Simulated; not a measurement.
# Se4Nb2Na2, PBE +U: a self-consistent calculation at fixed positions

Program: an electronic-structure code (development build), plane waves with its own PAW datasets. The cell is a known structure type with other elements put in, at an estimated volume. It was generated, and needn't be a real material.

## Input

Lengths are in Å, energies in eV and positions fractional. Keys for the starting density, mixing and convergence are left out.

```yaml
crystal:
  lattice:
    - [1.769588, 3.065014, 0.0]
    - [-1.769588, 3.065014, 0.0]
    - [0.0, 0.0, 15.267032]
  atoms:
    - { symbol: Se, position: [0.3333, 0.3334, 0.142] }
    - { symbol: Se, position: [0.6666, 0.6667, 0.642] }
    - { symbol: Se, position: [0.3333, 0.3334, 0.358] }
    - { symbol: Se, position: [0.6667, 0.6667, 0.858] }
    - { symbol: Nb, position: [0.0, 0.0, 0.25] }
    - { symbol: Nb, position: [0.0, 0.0, 0.75] }
    - { symbol: Na, position: [0.0, 0.0, 0.0] }
    - { symbol: Na, position: [0.0, 0.0, 0.5] }
kpoints:
  mp_grid: { grid: [6, 6, 2], shift: [0.0, 0.0, 0.0] }
magnetization:
  spin_polarized: false
scf:
  occupations: { method: fermi_dirac }
hamiltonian:
  pseudopotentials: { kind: paw }
  xc: pbe
  hubbard:
    projectors: all-electron-ortho-atomic
    sites: [{ species: Nb, l: d, u_eff: 3.97 }]
    double_counting: amf
basis:
  ecutwfc: 420
```

## Result

- Free energy: -33962.0757 eV per cell, -4245.2595 eV per atom (its zero depends on the PAW datasets)
- Energy extrapolated to zero smearing: -33962.0704 eV per cell
- Valence electrons: 108
- k-points at the start of the run: 26
- Spin: not polarised

Electrons near each atom are the smooth valence density's integral over a sphere (radii in Å: Se 1.40, Nb 1.40, Na 1.40). The spheres may overlap, only waves up to 11 Å⁻¹ are summed, and the values aren't ionic charges.

| Atom | Electrons |
|---|---|
| Se 1 | 15.22 |
| Se 2 | 15.22 |
| Se 3 | 15.22 |
| Se 4 | 15.22 |
| Nb 5 | 11.36 |
| Nb 6 | 11.36 |
| Na 7 | 8.27 |
| Na 8 | 8.27 |

Eigenvalues of the Hubbard occupation matrices (for one spin):

- Nb 5 4d: 0.35 0.35 0.42 0.42 0.61
- Nb 6 4d: 0.35 0.35 0.42 0.42 0.61

Long-wave Fourier components of the smooth valence density, as its integral over the cell times exp(-iG·r), in electrons:

| h k l | d, Å | Re | Im |
|---|---|---|---|
| 0 0 2 | 7.633 | -19.1 | 0.00 |
| 0 0 4 | 3.817 | -14.2 | 0.00 |
| 0 1 0 | 3.065 | 5.19 | 0.01 |
| 1 0 0 | 3.065 | 5.19 | 0.00 |
| 1 1 0 | 3.065 | 5.19 | 0.00 |
| 0 1 1 | 3.005 | -29.4 | 0.01 |
| 0 1 -1 | 3.005 | 29.4 | -0.01 |
| 1 0 1 | 3.005 | -29.4 | 0.00 |
| 1 0 -1 | 3.005 | 29.4 | 0.01 |
| 1 1 1 | 3.005 | 29.4 | 0.00 |
| 1 1 -1 | 3.005 | -29.4 | 0.01 |
| 0 1 2 | 2.844 | 4.76 | 0.00 |
| 0 1 -2 | 2.844 | 4.76 | 0.00 |
| 1 0 2 | 2.844 | 4.75 | 0.01 |

This state isn't known to be the ground state.
